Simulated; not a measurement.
# ScCl2, PBE: a self-consistent calculation at fixed positions

Program: an electronic-structure code (development build), plane waves with its own PAW datasets. The system is an isolated atom, molecule or cluster in a periodic box.

## Input

Lengths are in Å, energies in eV and positions fractional. Keys for the starting density, mixing and convergence are left out.

```yaml
crystal:
  lattice:
    - [13.64039, 0.0, 0.0]
    - [0.0, 13.64039, 0.0]
    - [0.0, 0.0, 13.64039]
  atoms:
    - { symbol: Sc, position: [0.5, 0.5, 0.5] }
    - { symbol: Cl, position: [0.5, 0.5, 0.699239503] }
    - { symbol: Cl, position: [0.5, 0.5, 0.300760497] }
  symmetry: { detect: false, time_reversal: true }
kpoints:
  mp_grid: { grid: [1, 1, 1], shift: [0.0, 0.0, 0.0] }
magnetization:
  spin_polarized: false
scf:
  occupations: { method: fermi_dirac, width: 0.012 }
  lower_state_search: "off"
hamiltonian:
  pseudopotentials: { kind: paw }
  xc: pbe
basis:
  ecutwfc: 420
```

## Result

- Free energy: -4296.0975 eV per cell, -1432.0325 eV per atom (its zero depends on the PAW datasets)
- Energy extrapolated to zero smearing: -4296.0840 eV per cell
- Valence electrons: 25
- k-points at the start of the run: 1
- Spin: not polarised

Electrons near each atom are the smooth valence density's integral over a sphere (radii in Å: Sc 1.40, Cl 1.28). The spheres may overlap, only waves up to 11 Å⁻¹ are summed, and the values aren't ionic charges.

| Atom | Electrons |
|---|---|
| Sc 1 | 9.16 |
| Cl 2 | 6.11 |
| Cl 3 | 6.11 |

Long-wave Fourier components of the smooth valence density, as its integral over the cell times exp(-iG·r), in electrons:

| h k l | d, Å | Re | Im |
|---|---|---|---|
| 0 0 1 | 13.640 | -14.4 | 0.00 |
| 0 1 0 | 13.640 | -24.2 | 0.00 |
| 1 0 0 | 13.640 | -24.2 | 0.00 |
| 0 1 1 | 9.645 | 13.9 | 0.00 |
| 0 1 -1 | 9.645 | 13.9 | 0.00 |
| 1 0 1 | 9.645 | 13.9 | 0.00 |
| 1 0 -1 | 9.645 | 13.9 | 0.00 |
| 1 1 0 | 9.645 | 23.3 | 0.00 |
| 1 -1 0 | 9.645 | 23.3 | 0.00 |
| 1 1 1 | 7.875 | -13.5 | 0.00 |
| 1 1 -1 | 7.875 | -13.5 | 0.00 |
| 1 -1 1 | 7.875 | -13.5 | 0.00 |
| 1 -1 -1 | 7.875 | -13.5 | 0.00 |
| 0 0 2 | 6.820 | -1.30 | 0.00 |

This state isn't known to be the ground state.
